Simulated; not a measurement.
# Li4H4PdK2Yb2S4, PBE: a self-consistent calculation at fixed positions

Program: an electronic-structure code (development build), plane waves with its own PAW datasets. The cell is a stack of two films. It was generated, and needn't be a real material.

## Input

Lengths are in Å, energies in eV and positions fractional. Keys for the starting density, mixing and convergence are left out.

```yaml
crystal:
  lattice:
    - [4.142602, -0.120057, 0.074766]
    - [-2.357841, 9.845236, -0.287807]
    - [0.145087, -0.203611, 7.848709]
  atoms:
    - { symbol: Li, position: [0.759792, 0.72329, 0.124363] }
    - { symbol: Li, position: [0.366747, 0.929165, 0.139546] }
    - { symbol: Li, position: [0.58828, 0.33472, 0.154052] }
    - { symbol: Li, position: [0.95887, 0.137787, 0.14718] }
    - { symbol: H, position: [0.046917, 0.339585, 0.114477] }
    - { symbol: H, position: [0.486334, 0.146272, 0.155976] }
    - { symbol: H, position: [0.249287, 0.721533, 0.160813] }
    - { symbol: H, position: [0.862833, 0.915179, 0.129236] }
    - { symbol: Pd, position: [0.17402, 0.539565, 0.139067] }
    - { symbol: K, position: [0.958353, 0.252096, 0.632068] }
    - { symbol: K, position: [0.568525, 0.49203, 0.953804] }
    - { symbol: Yb, position: [0.641129, 0.653665, 0.482933] }
    - { symbol: Yb, position: [0.255138, 0.87466, 0.802987] }
    - { symbol: S, position: [0.494783, 0.374064, 0.369935] }
    - { symbol: S, position: [0.102099, 0.587633, 0.693198] }
    - { symbol: S, position: [0.776753, 0.919876, 0.579239] }
    - { symbol: S, position: [0.38396, 0.150165, 0.918098] }
kpoints:
  mp_grid: { grid: [5, 2, 3], shift: [0.0, 0.0, 0.0] }
magnetization:
  spin_polarized: false
scf:
  occupations: { method: fermi_dirac }
  lower_state_search: "off"
hamiltonian:
  pseudopotentials: { kind: paw }
  xc: pbe
basis:
  ecutwfc: 420
```

## Result

- Free energy: -42136.3742 eV per cell, -2478.6102 eV per atom (its zero depends on the PAW datasets)
- Energy extrapolated to zero smearing: -42136.1795 eV per cell
- Valence electrons: 124
- k-points at the start of the run: 16
- Spin: not polarised

Electrons near each atom are the smooth valence density's integral over a sphere (radii in Å: Li 1.40, H 0.66, Pd 1.40, K 1.40, Yb 1.40, S 1.32). The spheres may overlap, only waves up to 11 Å⁻¹ are summed, and the values aren't ionic charges.

| Atom | Electrons |
|---|---|
| Li 1 | 2.78 |
| Li 2 | 2.60 |
| Li 3 | 3.98 |
| Li 4 | 2.64 |
| H 5 | 0.63 |
| H 6 | 0.58 |
| H 7 | 0.64 |
| H 8 | 0.62 |
| Pd 9 | 17.40 |
| K 10 | 7.84 |
| K 11 | 8.23 |
| Yb 12 | 22.01 |
| Yb 13 | 22.01 |
| S 14 | 5.37 |
| S 15 | 5.34 |
| S 16 | 5.32 |
| S 17 | 5.25 |

Long-wave Fourier components of the smooth valence density, as its integral over the cell times exp(-iG·r), in electrons:

| h k l | d, Å | Re | Im |
|---|---|---|---|
| 0 1 0 | 9.764 | -19.5 | 26.7 |
| 0 0 1 | 7.837 | 1.59 | 9.16 |
| 0 1 -1 | 6.267 | 13.2 | -35.0 |
| 0 1 1 | 5.968 | -4.57 | 15.6 |
| 0 2 0 | 4.882 | 6.00 | -3.68 |
| 0 2 -1 | 4.240 | 37.8 | 20.5 |
| 1 -1 0 | 4.093 | 1.60 | -1.86 |
| 0 2 1 | 4.054 | 1.53 | 5.81 |
| 1 0 0 | 4.000 | -9.12 | -11.9 |
| 0 0 2 | 3.919 | 4.41 | -11.0 |
| 0 1 -2 | 3.701 | -12.1 | -8.70 |
| 1 -1 1 | 3.696 | -10.3 | -21.4 |
| 1 0 1 | 3.596 | 15.2 | -25.6 |
| 1 -2 0 | 3.584 | -18.3 | -16.1 |

This state isn't known to be the ground state.
